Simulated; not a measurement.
# BiAg2I4, r2SCAN with spin-orbit coupling: a self-consistent calculation at fixed positions

Program: an electronic-structure code (development build), plane waves with its own PAW datasets. The cell is a known structure type with other elements put in, at an estimated volume. It was generated, and needn't be a real material.

## Input

Lengths are in Å, energies in eV and positions fractional. Keys for the starting density, mixing and convergence are left out.

```yaml
crystal:
  lattice:
    - [0.0, 6.386329, 0.0]
    - [6.386329, 0.0, 0.0]
    - [3.193164, 3.193164, -6.385823]
  atoms:
    - { symbol: Bi, position: [0.0, 0.0, 0.0] }
    - { symbol: Ag, position: [0.5, 0.5, 0.0] }
    - { symbol: I, position: [0.37, 0.39, 0.74] }
    - { symbol: I, position: [0.61, 0.11, 0.26] }
    - { symbol: I, position: [0.89, 0.87, 0.74] }
    - { symbol: I, position: [0.13, 0.63, 0.26] }
    - { symbol: Ag, position: [0.75, 0.25, 0.5] }
kpoints:
  mp_grid: { grid: [3, 3, 3], shift: [0.0, 0.0, 0.5] }
magnetization:
  noncollinear: true
  spin_orbit: true
scf:
  occupations: { method: fermi_dirac }
hamiltonian:
  pseudopotentials: { kind: paw_fr }
  xc: r2scan
basis:
  ecutwfc: 500
```

## Result

- Free energy: -57633.9065 eV per cell, -8233.4152 eV per atom (its zero depends on the PAW datasets)
- Energy extrapolated to zero smearing: -57633.8494 eV per cell
- Valence electrons: 121
- k-points at the start of the run: 6
- Spin: spinor wavefunctions, with every site's spin moment under 0.01 μB

Electrons near each atom are the smooth valence density's integral over a sphere (radii in Å: Bi 1.40, Ag 1.40, I 1.40). The spheres may overlap, only waves up to 11 Å⁻¹ are summed, and the values aren't ionic charges.

| Atom | Electrons |
|---|---|
| Bi 1 | 12.97 |
| Ag 2 | 18.02 |
| I 3 | 15.16 |
| I 4 | 15.16 |
| I 5 | 15.16 |
| I 6 | 15.16 |
| Ag 7 | 18.01 |

Long-wave Fourier components of the smooth valence density, as its integral over the cell times exp(-iG·r), in electrons:

| h k l | d, Å | Re | Im |
|---|---|---|---|
| 0 0 1 | 6.386 | 8.84 | 0.00 |
| 0 1 0 | 5.712 | -4.63 | -14.1 |
| 1 0 0 | 5.712 | -4.63 | 14.1 |
| 0 1 1 | 5.712 | -4.63 | 14.1 |
| 1 0 1 | 5.712 | -4.63 | -14.1 |
| 1 -1 0 | 4.516 | 10.6 | 0.00 |
| 1 1 1 | 4.516 | 10.6 | 0.00 |
| 1 1 0 | 3.687 | 38.2 | 47.0 |
| 1 1 2 | 3.687 | 38.2 | -47.0 |
| 1 -1 1 | 3.687 | 38.2 | 47.0 |
| 1 -1 -1 | 3.687 | 38.2 | -47.0 |
| 0 1 2 | 3.542 | -4.80 | -15.8 |
| 1 0 2 | 3.542 | -4.80 | 15.8 |
| 0 1 -1 | 3.542 | -4.80 | 15.8 |

This state isn't known to be the ground state.
